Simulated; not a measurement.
# SnTmPd2, PBE: a self-consistent calculation at fixed positions

Program: an electronic-structure code (development build), plane waves with its own PAW datasets. The cell matches entry 1522425 of the Crystallography Open Database, at 0.982 times its volume per atom.

## Input

Lengths are in Å, energies in eV and positions fractional. Keys for the starting density, mixing and convergence are left out.

```yaml
crystal:
  lattice:
    - [0.0, 3.34979324, 3.34979324]
    - [3.34979324, 0.0, 3.34979324]
    - [3.34979324, 3.34979324, 0.0]
  atoms:
    - { symbol: Sn, position: [0.0, 0.0, 0.0] }
    - { symbol: Tm, position: [0.5, 0.5, 0.5], spin: 2.0 }
    - { symbol: Pd, position: [0.25, 0.25, 0.25], spin: -1.0 }
    - { symbol: Pd, position: [0.75, 0.75, 0.75], spin: 1.0 }
kpoints:
  mp_grid: { grid: [5, 5, 5], shift: [0.0, 0.0, 0.0] }
magnetization:
  spin_polarized: true
scf:
  occupations: { method: methfessel_paxton, width: 0.0267 }
hamiltonian:
  pseudopotentials: { kind: paw }
  xc: pbe
basis:
  ecutwfc: 420
```

## Result

- Free energy: -32884.4869 eV per cell, -8221.1217 eV per atom (its zero depends on the PAW datasets)
- Energy extrapolated to zero smearing: -32884.4865 eV per cell
- Valence electrons: 73
- k-points at the start of the run: 63 (the crystal's symmetry wasn't imposed)
- Spin: collinear
- Total spin moment of the cell: about 1.5 μB

Electrons near each atom are the smooth valence density's integral over a sphere (radii in Å: Sn 1.40, Tm 1.40, Pd 1.40). The spheres may overlap, only waves up to 11 Å⁻¹ are summed, and the values aren't ionic charges. The spin moments are the program's own, from other spheres that don't overlap.

| Atom | Electrons | Spin moment, μB |
|---|---|---|
| Sn 1 | 12.31 | 0.01 |
| Tm 2 | 20.96 | 1.48 |
| Pd 3 | 17.34 | 0.01 |
| Pd 4 | 17.34 | 0.01 |

Long-wave Fourier components of the smooth valence density, as its integral over the cell times exp(-iG·r), in electrons:

| h k l | d, Å | Re | Im |
|---|---|---|---|
| 0 0 1 | 3.868 | -8.02 | 0.00 |
| 0 1 0 | 3.868 | -8.02 | 0.00 |
| 1 0 0 | 3.868 | -8.02 | 0.00 |
| 1 1 1 | 3.868 | -8.02 | 0.00 |
| 0 1 1 | 3.350 | 0.30 | 0.00 |
| 1 0 1 | 3.350 | 0.31 | 0.00 |
| 1 1 0 | 3.350 | 0.31 | 0.00 |
| 0 1 -1 | 2.369 | 38.3 | 0.00 |
| 1 0 -1 | 2.369 | 38.3 | 0.00 |
| 1 1 2 | 2.369 | 38.3 | 0.00 |
| 1 2 1 | 2.369 | 38.3 | 0.00 |
| 1 -1 0 | 2.369 | 38.3 | 0.00 |
| 2 1 1 | 2.369 | 38.3 | 0.00 |
| 0 1 2 | 2.020 | -6.43 | 0.00 |

This state isn't known to be the ground state. An open f shell has many self-consistent states, and a run often ends in a higher one.
